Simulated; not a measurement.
# LaS2RbSe, a composed functional: a self-consistent calculation at fixed positions

Program: an electronic-structure code (development build), plane waves with its own PAW datasets. The cell is a crystal's, with a point defect. It was generated, and needn't be a real material.

## Input

Lengths are in Å, energies in eV and positions fractional. Keys for the starting density, mixing and convergence are left out.

```yaml
crystal:
  lattice:
    - [4.539638, 0.046584, -0.014207]
    - [-2.229476, 3.884061, 0.021363]
    - [-2.281648, 1.308454, 8.078302]
  atoms:
    - { symbol: La, position: [0.488757, 0.502216, 0.49268] }
    - { symbol: S, position: [0.252003, 0.784205, 0.69997] }
    - { symbol: S, position: [0.77447, 0.230318, 0.294962] }
    - { symbol: Rb, position: [0.997207, 0.990562, 0.993661] }
    - { symbol: Se, position: [0.159027, 0.882652, 0.382511] }
kpoints:
  mp_grid: { grid: [5, 5, 3], shift: [0.5, 0.5, 0.5] }
magnetization:
  spin_polarized: false
scf:
  occupations: { method: fermi_dirac }
  lower_state_search: "off"
hamiltonian:
  pseudopotentials: { kind: paw }
  xc: { exchange: r2scan, correlation: pbesol }
basis:
  ecutwfc: 500
```

## Result

- Free energy: -16865.5952 eV per cell, -3373.1190 eV per atom (its zero depends on the PAW datasets)
- Energy extrapolated to zero smearing: -16865.5338 eV per cell
- Valence electrons: 48
- k-points at the start of the run: 38
- Spin: not polarised

Electrons near each atom are the smooth valence density's integral over a sphere (radii in Å: La 1.40, S 1.32, Rb 1.40, Se 1.40). The spheres may overlap, only waves up to 11 Å⁻¹ are summed, and the values aren't ionic charges.

| Atom | Electrons |
|---|---|
| La 1 | 8.35 |
| S 2 | 5.30 |
| S 3 | 5.33 |
| Rb 4 | 7.48 |
| Se 5 | 15.33 |

Long-wave Fourier components of the smooth valence density, as its integral over the cell times exp(-iG·r), in electrons:

| h k l | d, Å | Re | Im |
|---|---|---|---|
| 0 0 1 | 8.066 | -15.8 | -10.3 |
| 0 0 2 | 4.033 | 6.15 | 13.5 |
| 1 0 0 | 3.907 | 7.03 | -11.0 |
| 0 1 0 | 3.852 | 10.2 | 8.76 |
| 1 -1 -1 | 3.846 | 10.0 | 7.04 |
| 1 0 -1 | 3.766 | 5.82 | 12.9 |
| 0 1 1 | 3.726 | 2.36 | -11.3 |
| 1 -1 0 | 3.693 | 1.62 | -11.5 |
| 1 0 1 | 3.311 | 4.07 | 3.52 |
| 1 -1 -2 | 3.286 | 3.56 | -0.22 |
| 0 1 -1 | 3.271 | 3.22 | -0.58 |
| 1 0 -2 | 3.068 | -5.94 | -7.38 |
| 0 1 2 | 3.051 | -4.29 | 9.03 |
| 1 -1 1 | 3.019 | -3.02 | 8.58 |

This state isn't known to be the ground state.
